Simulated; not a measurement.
# PrO2, PBE +U with spin-orbit coupling: a self-consistent calculation at fixed positions

Program: an electronic-structure code (development build), plane waves with its own PAW datasets. The cell is a known structure type with other elements put in, then strained and with its atoms displaced. It was generated, and needn't be a real material.

## Input

Lengths are in Å, energies in eV and positions fractional. Keys for the starting density, mixing and convergence are left out.

```yaml
crystal:
  lattice:
    - [0.002523, 2.759508, 2.760736]
    - [2.780736, -0.004654, 2.767913]
    - [2.769148, 2.755098, 0.006934]
  atoms:
    - { symbol: Pr, position: [0.973182, 0.981035, 0.021663], spin: 2, spin_axis: [0.00065, 0.70695, 0.70726] }
    - { symbol: O, position: [0.180338, 0.242013, 0.29463] }
    - { symbol: O, position: [0.644699, 0.755022, 0.827734] }
kpoints:
  mp_grid: { grid: [6, 6, 6], shift: [0.5, 0.5, 0.0] }
magnetization:
  noncollinear: true
  spin_orbit: true
scf:
  occupations: { method: fermi_dirac }
hamiltonian:
  pseudopotentials: { kind: paw_fr }
  xc: pbe
  hubbard:
    projectors: all-electron-ortho-atomic
    sites: [{ species: Pr, l: f, u_eff: 4.73 }]
basis:
  ecutwfc: 420
```

## Result

- Free energy: -8078.2438 eV per cell, -2692.7479 eV per atom (its zero depends on the PAW datasets)
- Energy extrapolated to zero smearing: -8078.2408 eV per cell
- Valence electrons: 25
- k-points at the start of the run: 216
- Spin: spinor wavefunctions
- Total spin moment of the cell: about (-0.3, 0.2, 0.3) μB

Electrons near each atom are the smooth valence density's integral over a sphere (radii in Å: Pr 1.40, O 0.95). The spheres may overlap, only waves up to 11 Å⁻¹ are summed, and the values aren't ionic charges. The spin moments are the program's own, under a smooth weight round each atom that overlaps its neighbours', so an atom can show some of a neighbour's spin and they needn't add up to the total.

| Atom | Electrons | Spin moment (x, y, z), μB |
|---|---|---|
| Pr 1 | 10.39 | -0.42, 0.31, 0.40 |
| O 2 | 5.66 | 0.06, -0.04, -0.06 |
| O 3 | 5.68 | 0.05, -0.03, -0.05 |

Eigenvalues of the Hubbard occupation matrices (spin and orbital together):

- Pr 1 4f: 0.03 0.03 0.03 0.03 0.04 0.04 0.04 0.05 0.05 0.06 0.08 0.12 0.31 0.98

Long-wave Fourier components of the smooth valence density, as its integral over the cell times exp(-iG·r), in electrons:

| h k l | d, Å | Re | Im |
|---|---|---|---|
| 0 1 0 | 3.201 | 6.36 | 0.71 |
| 1 1 1 | 3.194 | 5.62 | 0.86 |
| 1 0 0 | 3.190 | 4.98 | 0.46 |
| 0 0 1 | 3.184 | 6.82 | -1.19 |
| 0 1 1 | 2.774 | -3.08 | 3.07 |
| 1 1 0 | 2.761 | -2.63 | -3.20 |
| 1 0 1 | 2.760 | -3.66 | -1.27 |
| 1 2 1 | 1.962 | 7.81 | 1.64 |
| 1 -1 0 | 1.960 | 7.11 | 3.10 |
| 1 1 2 | 1.953 | 7.77 | -1.17 |
| 0 1 -1 | 1.952 | 7.40 | 2.76 |
| 1 0 -1 | 1.952 | 5.40 | 5.23 |
| 2 1 1 | 1.952 | 6.36 | 4.53 |
| 0 2 1 | 1.675 | 0.26 | 0.40 |

This state isn't known to be the ground state. An open f shell has many self-consistent states, and a run often ends in a higher one.
